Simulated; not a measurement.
# Br2La2, PBE with spin-orbit coupling: a self-consistent calculation at fixed positions

Program: an electronic-structure code (development build), plane waves with its own PAW datasets. The cell is a known structure type with other elements put in, at an estimated volume. It was generated, and needn't be a real material.

## Input

Lengths are in Å, energies in eV and positions fractional. Keys for the starting density, mixing and convergence are left out.

```yaml
crystal:
  lattice:
    - [1.935148, 3.351767, 0.0]
    - [-1.935148, 3.351767, 0.0]
    - [0.0, -2.234511, 10.086228]
  atoms:
    - { symbol: Br, position: [0.3708, 0.3708, 0.1124] }
    - { symbol: Br, position: [0.6292, 0.6292, 0.8876] }
    - { symbol: La, position: [0.1276, 0.1276, 0.3828] }
    - { symbol: La, position: [0.8724, 0.8724, 0.6172] }
kpoints:
  mp_grid: { grid: [5, 5, 2], shift: [0.0, 0.0, 0.0] }
magnetization:
  noncollinear: true
  spin_orbit: true
scf:
  occupations: { method: fermi_dirac }
hamiltonian:
  pseudopotentials: { kind: paw_fr }
  xc: pbe
basis:
  ecutwfc: 420
```

## Result

- Free energy: -18080.2048 eV per cell, -4520.0512 eV per atom (its zero depends on the PAW datasets)
- Energy extrapolated to zero smearing: -18080.1378 eV per cell
- Valence electrons: 36
- k-points at the start of the run: 18
- Spin: spinor wavefunctions, with every site's spin moment under 0.01 μB

Electrons near each atom are the smooth valence density's integral over a sphere (radii in Å: Br 1.40, La 1.40). The spheres may overlap, only waves up to 11 Å⁻¹ are summed, and the values aren't ionic charges.

| Atom | Electrons |
|---|---|
| Br 1 | 5.95 |
| Br 2 | 5.95 |
| La 3 | 8.27 |
| La 4 | 8.27 |

Long-wave Fourier components of the smooth valence density, as its integral over the cell times exp(-iG·r), in electrons:

| h k l | d, Å | Re | Im |
|---|---|---|---|
| 0 0 1 | 10.086 | -4.66 | 0.00 |
| 0 0 2 | 5.043 | 3.21 | 0.00 |
| 0 0 3 | 3.362 | 1.61 | 0.00 |
| 0 1 0 | 3.331 | 1.76 | 0.00 |
| 1 0 0 | 3.331 | 1.76 | 0.00 |
| 1 1 -1 | 3.331 | 1.76 | 0.00 |
| 0 1 -1 | 3.272 | -0.58 | 0.00 |
| 1 0 -1 | 3.272 | -0.58 | 0.00 |
| 1 1 0 | 3.272 | -0.58 | 0.00 |
| 0 1 1 | 3.064 | -14.0 | 0.00 |
| 1 0 1 | 3.064 | -14.0 | 0.00 |
| 1 1 -2 | 3.064 | -14.0 | 0.00 |
| 0 1 -2 | 2.932 | -1.54 | 0.00 |
| 1 0 -2 | 2.932 | -1.54 | 0.00 |

This state isn't known to be the ground state.
